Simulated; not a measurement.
# SbO4, r2SCAN: a self-consistent calculation at fixed positions

Program: an electronic-structure code (development build), plane waves with its own PAW datasets. The system is an isolated atom, molecule or cluster in a periodic box.

## Input

Lengths are in Å, energies in eV and positions fractional. Keys for the starting density, mixing and convergence are left out.

```yaml
crystal:
  lattice:
    - [12.000291, 0.0, 0.0]
    - [0.0, 12.000291, 0.0]
    - [0.0, 0.0, 12.000291]
  atoms:
    - { symbol: Sb, position: [0.5, 0.5, 0.5] }
    - { symbol: O, position: [0.593605482, 0.593605482, 0.593605482] }
    - { symbol: O, position: [0.593605482, 0.406394518, 0.406394518] }
    - { symbol: O, position: [0.406394518, 0.593605482, 0.406394518] }
    - { symbol: O, position: [0.406394518, 0.406394518, 0.593605482] }
kpoints:
  mp_grid: { grid: [1, 1, 1], shift: [0.0, 0.0, 0.0] }
magnetization:
  spin_polarized: false
scf:
  occupations: { method: gaussian, width: 0.0103 }
  lower_state_search: "off"
hamiltonian:
  pseudopotentials: { kind: paw }
  xc: r2scan
total_charge: 1
basis:
  ecutwfc: 500
```

## Result

- Free energy: -8748.2637 eV per cell, -1749.6527 eV per atom (its zero depends on the PAW datasets)
- Energy extrapolated to zero smearing: -8748.2557 eV per cell
- Valence electrons: 38
- k-points at the start of the run: 1
- Spin: not polarised

Electrons near each atom are the smooth valence density's integral over a sphere (radii in Å: Sb 1.40, O 0.95). The spheres may overlap, only waves up to 11 Å⁻¹ are summed, and the values aren't ionic charges.

| Atom | Electrons |
|---|---|
| Sb 1 | 13.60 |
| O 2 | 5.30 |
| O 3 | 5.30 |
| O 4 | 5.30 |
| O 5 | 5.30 |

Long-wave Fourier components of the smooth valence density, as its integral over the cell times exp(-iG·r), in electrons:

| h k l | d, Å | Re | Im |
|---|---|---|---|
| 0 0 1 | 12.000 | -33.0 | 0.00 |
| 0 1 0 | 12.000 | -33.0 | 0.00 |
| 1 0 0 | 12.000 | -33.0 | 0.00 |
| 0 1 1 | 8.486 | 28.9 | 0.00 |
| 0 1 -1 | 8.486 | 28.9 | 0.00 |
| 1 0 1 | 8.486 | 28.9 | 0.00 |
| 1 0 -1 | 8.486 | 28.9 | 0.00 |
| 1 1 0 | 8.486 | 28.9 | 0.00 |
| 1 -1 0 | 8.486 | 28.9 | 0.00 |
| 1 1 1 | 6.928 | -25.5 | -3.86 |
| 1 1 -1 | 6.928 | -25.5 | 3.86 |
| 1 -1 1 | 6.928 | -25.5 | 3.86 |
| 1 -1 -1 | 6.928 | -25.5 | -3.86 |
| 0 0 2 | 6.000 | 20.6 | 0.00 |

This state isn't known to be the ground state.
